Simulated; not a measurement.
# Er2S4Tl2, PBE: a self-consistent calculation at fixed positions

Program: an electronic-structure code (development build), plane waves with its own PAW datasets. The cell is disordered. It was generated, and needn't be a real material.

## Input

Lengths are in Å, energies in eV and positions fractional. Keys for the starting density, mixing and convergence are left out.

```yaml
crystal:
  lattice:
    - [6.535376, -0.565584, 0.896823]
    - [-1.19832, 5.540063, -1.208509]
    - [0.763679, 1.115177, 6.281681]
  atoms:
    - { symbol: Er, position: [0.228344, 0.264897, 0.171222] }
    - { symbol: Er, position: [0.854588, 0.64037, 0.310049] }
    - { symbol: S, position: [0.279286, 0.662992, 0.832835] }
    - { symbol: S, position: [0.738619, 0.113379, 0.507645] }
    - { symbol: S, position: [0.639112, 0.006471, 0.136701] }
    - { symbol: S, position: [0.937252, 0.286798, 0.840172] }
    - { symbol: Tl, position: [0.28931, 0.09882, 0.645073] }
    - { symbol: Tl, position: [0.694703, 0.621866, 0.84681] }
kpoints:
  mp_grid: { grid: [3, 3, 3], shift: [0.5, 0.0, 0.5] }
magnetization:
  spin_polarized: false
scf:
  occupations: { method: fermi_dirac }
  lower_state_search: "off"
hamiltonian:
  pseudopotentials: { kind: paw }
  xc: pbe
basis:
  ecutwfc: 420
```

## Result

- Free energy: -50670.2078 eV per cell, -6333.7760 eV per atom (its zero depends on the PAW datasets)
- Energy extrapolated to zero smearing: -50669.5968 eV per cell
- Valence electrons: 94
- k-points at the start of the run: 14
- Spin: not polarised

Electrons near each atom are the smooth valence density's integral over a sphere (radii in Å: Er 1.40, S 1.32, Tl 1.40). The spheres may overlap, only waves up to 11 Å⁻¹ are summed, and the values aren't ionic charges.

| Atom | Electrons |
|---|---|
| Er 1 | 19.88 |
| Er 2 | 19.88 |
| S 3 | 5.12 |
| S 4 | 5.09 |
| S 5 | 5.07 |
| S 6 | 5.10 |
| Tl 7 | 11.24 |
| Tl 8 | 11.27 |

Long-wave Fourier components of the smooth valence density, as its integral over the cell times exp(-iG·r), in electrons:

| h k l | d, Å | Re | Im |
|---|---|---|---|
| 0 0 1 | 6.245 | 5.05 | -12.4 |
| 1 0 0 | 6.122 | 8.14 | 1.60 |
| 0 1 0 | 5.502 | -7.95 | -6.84 |
| 1 0 1 | 4.973 | -0.90 | -18.5 |
| 1 -1 0 | 4.915 | 22.3 | -14.3 |
| 1 -1 1 | 4.231 | 2.48 | 1.61 |
| 0 1 1 | 4.154 | -10.5 | 2.52 |
| 0 1 -1 | 4.104 | -3.53 | -10.6 |
| 1 0 -1 | 3.946 | -4.66 | 5.69 |
| 1 1 0 | 3.580 | -38.0 | -10.8 |
| 1 -1 -1 | 3.576 | 11.8 | 22.9 |
| 1 1 1 | 3.313 | 10.6 | 22.2 |
| 0 0 2 | 3.123 | -23.4 | -0.69 |
| 2 -1 0 | 3.114 | 10.4 | -15.6 |

This state isn't known to be the ground state.
